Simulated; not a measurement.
# I6O2Br2Zn2, a composed functional: a self-consistent calculation at fixed positions

Program: an electronic-structure code (development build), plane waves with its own PAW datasets. The cell is a stack of two films. It was generated, and needn't be a real material.

## Input

Lengths are in Å, energies in eV and positions fractional. Keys for the starting density, mixing and convergence are left out.

```yaml
crystal:
  lattice:
    - [8.340903, 0.009074, 0.000739]
    - [-0.004396, -4.016022, -0.011949]
    - [0.001089, 0.03636, 12.174469]
  atoms:
    - { symbol: I, position: [0.840168, 0.630718, 0.069591] }
    - { symbol: I, position: [0.582604, 0.098333, 0.259017] }
    - { symbol: O, position: [0.705574, 0.136658, 0.081585] }
    - { symbol: O, position: [0.713439, 0.630026, 0.257327] }
    - { symbol: Br, position: [0.028394, 0.088129, 0.083862] }
    - { symbol: Br, position: [0.384414, 0.566445, 0.244602] }
    - { symbol: Zn, position: [0.748463, 0.888668, 0.592683] }
    - { symbol: Zn, position: [0.851565, 0.377188, 0.868018] }
    - { symbol: I, position: [0.384609, 0.855505, 0.417681] }
    - { symbol: I, position: [0.556679, 0.372183, 0.740358] }
    - { symbol: I, position: [0.934085, 0.286688, 0.469498] }
    - { symbol: I, position: [0.073029, 0.878147, 0.732604] }
kpoints:
  mp_grid: { grid: [2, 5, 2], shift: [0.0, 0.0, 0.0] }
magnetization:
  spin_polarized: false
scf:
  occupations: { method: gaussian, width: 0.0254 }
  lower_state_search: "off"
hamiltonian:
  pseudopotentials: { kind: paw }
  xc:
    exchange: { pbe: { weight: 1.0, kappa: 0.631, mu: 0.1756 } }
    correlation: lda
basis:
  ecutwfc: 420
```

## Result

- Free energy: -58565.9885 eV per cell, -4880.4990 eV per atom (its zero depends on the PAW datasets)
- Energy extrapolated to zero smearing: -58565.9843 eV per cell
- Valence electrons: 152
- k-points at the start of the run: 12
- Spin: not polarised

Electrons near each atom are the smooth valence density's integral over a sphere (radii in Å: I 1.40, O 0.95, Br 1.40, Zn 1.40). The spheres may overlap, only waves up to 11 Å⁻¹ are summed, and the values aren't ionic charges.

| Atom | Electrons |
|---|---|
| I 1 | 15.08 |
| I 2 | 15.08 |
| O 3 | 5.53 |
| O 4 | 5.52 |
| Br 5 | 6.25 |
| Br 6 | 6.38 |
| Zn 7 | 10.78 |
| Zn 8 | 10.86 |
| I 9 | 15.23 |
| I 10 | 15.04 |
| I 11 | 15.08 |
| I 12 | 15.05 |

Long-wave Fourier components of the smooth valence density, as its integral over the cell times exp(-iG·r), in electrons:

| h k l | d, Å | Re | Im |
|---|---|---|---|
| 0 0 1 | 12.174 | -10.2 | -5.50 |
| 1 0 0 | 8.341 | 2.15 | 41.6 |
| 1 0 1 | 6.881 | 13.3 | 34.5 |
| 1 0 -1 | 6.880 | 9.65 | -5.76 |
| 0 0 2 | 6.087 | -15.1 | -5.04 |
| 1 0 2 | 4.917 | 46.4 | -2.82 |
| 1 0 -2 | 4.917 | 12.3 | 14.7 |
| 2 0 0 | 4.170 | 11.7 | 10.9 |
| 0 0 3 | 4.058 | -4.60 | -28.1 |
| 0 1 0 | 4.016 | 6.78 | -2.06 |
| 2 0 1 | 3.946 | 3.18 | 2.91 |
| 2 0 -1 | 3.945 | -23.0 | -12.1 |
| 0 1 -1 | 3.821 | -20.1 | 2.90 |
| 0 1 1 | 3.807 | -13.2 | -9.77 |

This state isn't known to be the ground state.
